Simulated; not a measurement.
# Ba3P2O8, BLYP: a self-consistent calculation at fixed positions

Program: an electronic-structure code (development build), plane waves with its own PAW datasets. The cell is a known structure type with other elements put in, then strained and with its atoms displaced. It was generated, and needn't be a real material.

## Input

Lengths are in Å, energies in eV and positions fractional. Keys for the starting density, mixing and convergence are left out.

```yaml
crystal:
  lattice:
    - [2.789241, 4.821805, 0.043534]
    - [-2.802213, 4.829295, 0.05135]
    - [-0.005237, -3.150022, 6.738466]
  atoms:
    - { symbol: Ba, position: [0.003223, 0.004326, 0.999472] }
    - { symbol: Ba, position: [0.206286, 0.199351, 0.618598] }
    - { symbol: Ba, position: [0.792968, 0.801606, 0.38743] }
    - { symbol: P, position: [0.410063, 0.405959, 0.221754] }
    - { symbol: P, position: [0.59588, 0.591079, 0.776779] }
    - { symbol: O, position: [0.284013, 0.752593, 0.309205] }
    - { symbol: O, position: [0.267821, 0.283084, 0.303316] }
    - { symbol: O, position: [0.751653, 0.273612, 0.298357] }
    - { symbol: O, position: [0.725681, 0.249936, 0.700912] }
    - { symbol: O, position: [0.243523, 0.723404, 0.699518] }
    - { symbol: O, position: [0.727035, 0.727362, 0.695778] }
    - { symbol: O, position: [0.336572, 0.318428, 0.974301] }
    - { symbol: O, position: [0.664457, 0.673819, 0.016103] }
kpoints:
  mp_grid: { grid: [4, 4, 3], shift: [0.5, 0.0, 0.0] }
magnetization:
  spin_polarized: false
scf:
  occupations: { method: fermi_dirac }
  lower_state_search: "off"
hamiltonian:
  pseudopotentials: { kind: paw }
  xc: blyp
basis:
  ecutwfc: 420
```

## Result

- Free energy: -23995.1642 eV per cell, -1845.7819 eV per atom (its zero depends on the PAW datasets)
- Energy extrapolated to zero smearing: -23995.1642 eV per cell
- Valence electrons: 88
- k-points at the start of the run: 24
- Spin: not polarised

Electrons near each atom are the smooth valence density's integral over a sphere (radii in Å: Ba 1.40, P 1.39, O 0.95). The spheres may overlap, only waves up to 11 Å⁻¹ are summed, and the values aren't ionic charges.

| Atom | Electrons |
|---|---|
| Ba 1 | 7.43 |
| Ba 2 | 7.46 |
| Ba 3 | 7.44 |
| P 4 | 7.86 |
| P 5 | 7.99 |
| O 6 | 5.80 |
| O 7 | 5.82 |
| O 8 | 5.84 |
| O 9 | 5.84 |
| O 10 | 5.80 |
| O 11 | 5.82 |
| O 12 | 5.76 |
| O 13 | 5.80 |

Long-wave Fourier components of the smooth valence density, as the integral over the cell of the density times exp(-iG·r), in electrons:

| h k l | d, Å | Re | Im |
|---|---|---|---|
| 0 0 1 | 6.769 | -2.24 | 0.69 |
| 0 1 0 | 4.724 | -3.18 | -0.28 |
| 1 0 0 | 4.709 | -4.16 | 0.01 |
| 1 1 -1 | 4.673 | -3.04 | -0.17 |
| 1 1 0 | 4.392 | 3.38 | -0.40 |
| 0 1 -1 | 4.351 | 3.08 | -0.87 |
| 1 0 -1 | 4.351 | 2.36 | -0.09 |
| 0 1 1 | 3.526 | -6.03 | -0.66 |
| 1 0 1 | 3.513 | -6.33 | 0.38 |
| 1 1 -2 | 3.463 | -5.71 | -0.45 |
| 0 0 2 | 3.385 | -11.9 | 0.86 |
| 1 1 1 | 3.138 | 4.75 | -0.53 |
| 1 0 -2 | 3.098 | 3.32 | 0.36 |
| 0 1 -2 | 3.093 | 5.03 | 0.87 |

This state isn't known to be the ground state.
